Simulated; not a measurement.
# Cr4O4Cl4, PBE +U: a self-consistent calculation at fixed positions

Program: an electronic-structure code (development build), plane waves with its own PAW datasets. The cell is a known structure type with other elements put in, at an estimated volume. It was generated, and needn't be a real material.

## Input

Lengths are in Å, energies in eV and positions fractional. Keys for the starting density, mixing and convergence are left out.

```yaml
crystal:
  lattice:
    - [3.68983545, 0.0, 7.98525133]
    - [0.0, 3.08712108, 0.0]
    - [3.68983545, 0.0, -7.98525133]
  atoms:
    - { symbol: Cr, position: [0.176, 0.25, 0.074] }
    - { symbol: Cr, position: [0.676, 0.25, 0.574] }
    - { symbol: Cr, position: [0.324, 0.75, 0.426] }
    - { symbol: Cr, position: [0.824, 0.75, 0.926] }
    - { symbol: O, position: [0.1075, 0.75, 0.1425] }
    - { symbol: O, position: [0.6075, 0.75, 0.6425] }
    - { symbol: O, position: [0.3925, 0.25, 0.3575] }
    - { symbol: O, position: [0.8925, 0.25, 0.8575] }
    - { symbol: Cl, position: [0.285, 0.75, 0.965] }
    - { symbol: Cl, position: [0.785, 0.75, 0.465] }
    - { symbol: Cl, position: [0.215, 0.25, 0.535] }
    - { symbol: Cl, position: [0.715, 0.25, 0.035] }
kpoints:
  mp_grid: { grid: [3, 6, 3], shift: [0.5, 0.0, 0.5] }
magnetization:
  spin_polarized: true
scf:
  occupations: { method: fermi_dirac, width: 0.0186 }
hamiltonian:
  pseudopotentials: { kind: paw }
  xc: pbe
  hubbard:
    projectors: all-electron-ortho-atomic
    sites: [{ species: Cr, l: d, u: 6.46, j: 0.45 }]
basis:
  ecutwfc: 420
```

## Result

- Free energy: -20092.9762 eV per cell, -1674.4147 eV per atom (its zero depends on the PAW datasets)
- Energy extrapolated to zero smearing: -20092.9762 eV per cell
- Valence electrons: 108
- k-points at the start of the run: 16
- Spin: collinear
- Total spin moment of the cell: about 12.0 μB

Electrons near each atom are the smooth valence density's integral over a sphere (radii in Å: Cr 1.40, O 0.95, Cl 1.28). The spheres may overlap, only waves up to 11 Å⁻¹ are summed, and the values aren't ionic charges. The spin moments are the program's own, from other spheres that don't overlap.

| Atom | Electrons | Spin moment, μB |
|---|---|---|
| Cr 1 | 14.37 | 2.38 |
| Cr 2 | 14.37 | 2.38 |
| Cr 3 | 14.37 | 2.38 |
| Cr 4 | 14.37 | 2.38 |
| O 5 | 5.93 | -0.02 |
| O 6 | 5.93 | -0.02 |
| O 7 | 5.93 | -0.02 |
| O 8 | 5.93 | -0.02 |
| Cl 9 | 6.31 | -0.02 |
| Cl 10 | 6.31 | -0.02 |
| Cl 11 | 6.31 | -0.02 |
| Cl 12 | 6.31 | -0.02 |

Long-wave Fourier components of the smooth valence density, as its integral over the cell times exp(-iG·r), in electrons:

| h k l | d, Å | Re | Im |
|---|---|---|---|
| 1 0 -1 | 7.985 | 53.1 | 0.00 |
| 2 0 -2 | 3.993 | 18.5 | 0.00 |
| 0 0 2 | 3.349 | 34.0 | 0.00 |
| 2 0 0 | 3.349 | -34.0 | 0.00 |
| 1 1 -1 | 2.879 | -13.3 | 0.00 |
| 1 -1 -1 | 2.879 | 13.3 | 0.00 |
| 1 0 -3 | 2.710 | 17.1 | 0.00 |
| 3 0 -1 | 2.710 | -17.1 | 0.00 |
| 3 0 -3 | 2.662 | 12.7 | 0.00 |
| 2 1 -2 | 2.442 | -44.7 | 0.00 |
| 2 -1 -2 | 2.442 | 44.7 | 0.00 |
| 1 1 1 | 2.368 | -7.06 | 0.00 |
| 1 -1 1 | 2.368 | 7.06 | 0.00 |
| 0 1 2 | 2.270 | -13.4 | 0.00 |

This state isn't known to be the ground state.
